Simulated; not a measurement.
# PrPt5Ce2H2Ge2Co2, PBEsol: a self-consistent calculation at fixed positions

Program: an electronic-structure code (development build), plane waves with its own PAW datasets. The cell is a stack of two films. It was generated, and needn't be a real material.

## Input

Lengths are in Å, energies in eV and positions fractional. Keys for the starting density, mixing and convergence are left out.

```yaml
crystal:
  lattice:
    - [4.174996, -0.001682, 7.8e-05]
    - [-0.003647, 9.033775, -0.000918]
    - [0.00013, -0.000708, 6.974678]
  atoms:
    - { symbol: Pr, position: [0.299889, 0.083953, 0.131666] }
    - { symbol: Pt, position: [0.326, 0.449224, 0.095139] }
    - { symbol: Pt, position: [0.327503, 0.735348, 0.116694] }
    - { symbol: Pt, position: [0.77174, 0.316289, 0.285751] }
    - { symbol: Pt, position: [0.834071, 0.595759, 0.075657] }
    - { symbol: Pt, position: [0.753965, 0.820483, 0.295402] }
    - { symbol: Ce, position: [0.581524, 0.809243, 0.655173] }
    - { symbol: Ce, position: [0.087958, 0.489403, 0.733697] }
    - { symbol: H, position: [0.063428, 0.715733, 0.552709] }
    - { symbol: H, position: [0.599739, 0.594409, 0.804439] }
    - { symbol: Ge, position: [0.56938, 0.220391, 0.897322] }
    - { symbol: Ge, position: [0.082344, 0.073204, 0.495994] }
    - { symbol: Co, position: [0.567586, 0.216009, 0.554861] }
    - { symbol: Co, position: [0.027458, 0.096306, 0.788042] }
kpoints:
  mp_grid: { grid: [4, 2, 3], shift: [0.0, 0.5, 0.5] }
magnetization:
  spin_polarized: false
scf:
  occupations: { method: fermi_dirac }
  lower_state_search: "off"
hamiltonian:
  pseudopotentials: { kind: paw }
  xc: pbesol
basis:
  ecutwfc: 420
```

## Result

- Free energy: -100452.6636 eV per cell, -7175.1903 eV per atom (its zero depends on the PAW datasets)
- Energy extrapolated to zero smearing: -100452.2171 eV per cell
- Valence electrons: 191
- k-points at the start of the run: 12
- Spin: not polarised

Electrons near each atom are the smooth valence density's integral over a sphere (radii in Å: Pr 1.40, Pt 1.40, Ce 1.40, H 0.66, Ge 1.40, Co 1.39). The spheres may overlap, only waves up to 11 Å⁻¹ are summed, and the values aren't ionic charges.

| Atom | Electrons |
|---|---|
| Pr 1 | 10.69 |
| Pt 2 | 17.30 |
| Pt 3 | 17.40 |
| Pt 4 | 16.99 |
| Pt 5 | 17.49 |
| Pt 6 | 17.23 |
| Ce 7 | 9.36 |
| Ce 8 | 9.35 |
| H 9 | 0.63 |
| H 10 | 0.66 |
| Ge 11 | 13.41 |
| Ge 12 | 13.37 |
| Co 13 | 16.84 |
| Co 14 | 16.96 |

Long-wave Fourier components of the smooth valence density, as its integral over the cell times exp(-iG·r), in electrons:

| h k l | d, Å | Re | Im |
|---|---|---|---|
| 0 1 0 | 9.034 | 2.50 | -18.6 |
| 0 0 1 | 6.975 | 18.3 | -19.7 |
| 0 1 -1 | 5.521 | -50.7 | -2.46 |
| 0 1 1 | 5.520 | -8.05 | 29.9 |
| 0 2 0 | 4.517 | -22.4 | -21.8 |
| 1 0 0 | 4.175 | -5.49 | 9.65 |
| 0 2 -1 | 3.792 | -13.6 | -21.1 |
| 1 -1 0 | 3.791 | 5.31 | -7.91 |
| 0 2 1 | 3.791 | 36.1 | 0.89 |
| 1 1 0 | 3.789 | 7.70 | 0.82 |
| 1 0 1 | 3.582 | 2.49 | -9.39 |
| 1 0 -1 | 3.582 | -14.2 | -23.9 |
| 0 0 2 | 3.487 | -4.91 | -26.3 |
| 1 -1 1 | 3.331 | -6.86 | 2.14 |

This state isn't known to be the ground state.
